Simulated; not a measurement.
# IrIn3, a composed functional: a self-consistent calculation at fixed positions

Program: an electronic-structure code (development build), plane waves with its own PAW datasets. The cell is a known structure type with other elements put in, then strained and with its atoms displaced. It was generated, and needn't be a real material.

## Input

Lengths are in Å, energies in eV and positions fractional. Keys for the starting density, mixing and convergence are left out.

```yaml
crystal:
  lattice:
    - [4.323888, 0.093061, 0.031276]
    - [0.093061, 4.112488, -0.03091]
    - [0.031276, -0.03091, 4.367654]
  atoms:
    - { symbol: Ir, position: [0.931825, 0.963462, 0.017935] }
    - { symbol: In, position: [0.995774, 0.457342, 0.540814] }
    - { symbol: In, position: [0.445067, 0.909886, 0.433784] }
    - { symbol: In, position: [0.458276, 0.544397, 0.030646] }
kpoints:
  mp_grid: { grid: [3, 3, 3], shift: [0, 0, 0] }
magnetization:
  spin_polarized: false
scf:
  occupations: { method: fermi_dirac }
hamiltonian:
  pseudopotentials: { kind: paw }
  xc:
    exchange: pbe
    correlation: pbe
    exx: [{ coeff: 0.316, omega: 0.44 }, { coeff: 0.078 }]
basis:
  ecutwfc: 420
```

## Result

The hybrid ran on the mesh above. Its free energy and density were then corrected to a 4×5×4 mesh, by adding the change that a PBE run showed between the two meshes.

- Free energy: -28741.5726 eV per cell, -7185.3932 eV per atom (its zero depends on the PAW datasets)
- Valence electrons: 56
- k-points at the start of the run: 14
- Spin: not polarised

Electrons near each atom are the smooth valence density's integral over a sphere (radii in Å: Ir 1.40, In 1.40). The spheres may overlap, only waves up to 11 Å⁻¹ are summed, and the values aren't ionic charges.

| Atom | Electrons |
|---|---|
| Ir 1 | 15.95 |
| In 2 | 11.52 |
| In 3 | 11.78 |
| In 4 | 11.76 |

Long-wave Fourier components of the smooth valence density, as the integral over the cell of the density times exp(-iG·r), in electrons:

| h k l | d, Å | Re | Im |
|---|---|---|---|
| 0 0 1 | 4.367 | 4.32 | -4.83 |
| 1 0 0 | 4.320 | 3.14 | -0.07 |
| 0 1 0 | 4.109 | 2.22 | 8.09 |
| 1 0 1 | 3.094 | 0.13 | 9.84 |
| 1 0 -1 | 3.049 | 2.12 | -0.78 |
| 1 1 0 | 3.046 | 3.68 | -2.17 |
| 0 1 -1 | 3.015 | 0.97 | 6.71 |
| 0 1 1 | 2.970 | 6.55 | -1.56 |
| 1 -1 0 | 2.914 | 1.52 | 9.13 |
| 1 1 -1 | 2.499 | 22.8 | 13.0 |
| 1 1 1 | 2.497 | 20.7 | 9.16 |
| 1 -1 1 | 2.447 | 25.0 | 0.96 |
| 1 -1 -1 | 2.401 | 22.4 | 2.85 |
| 0 0 2 | 2.183 | 19.6 | -2.18 |

This state isn't known to be the ground state.
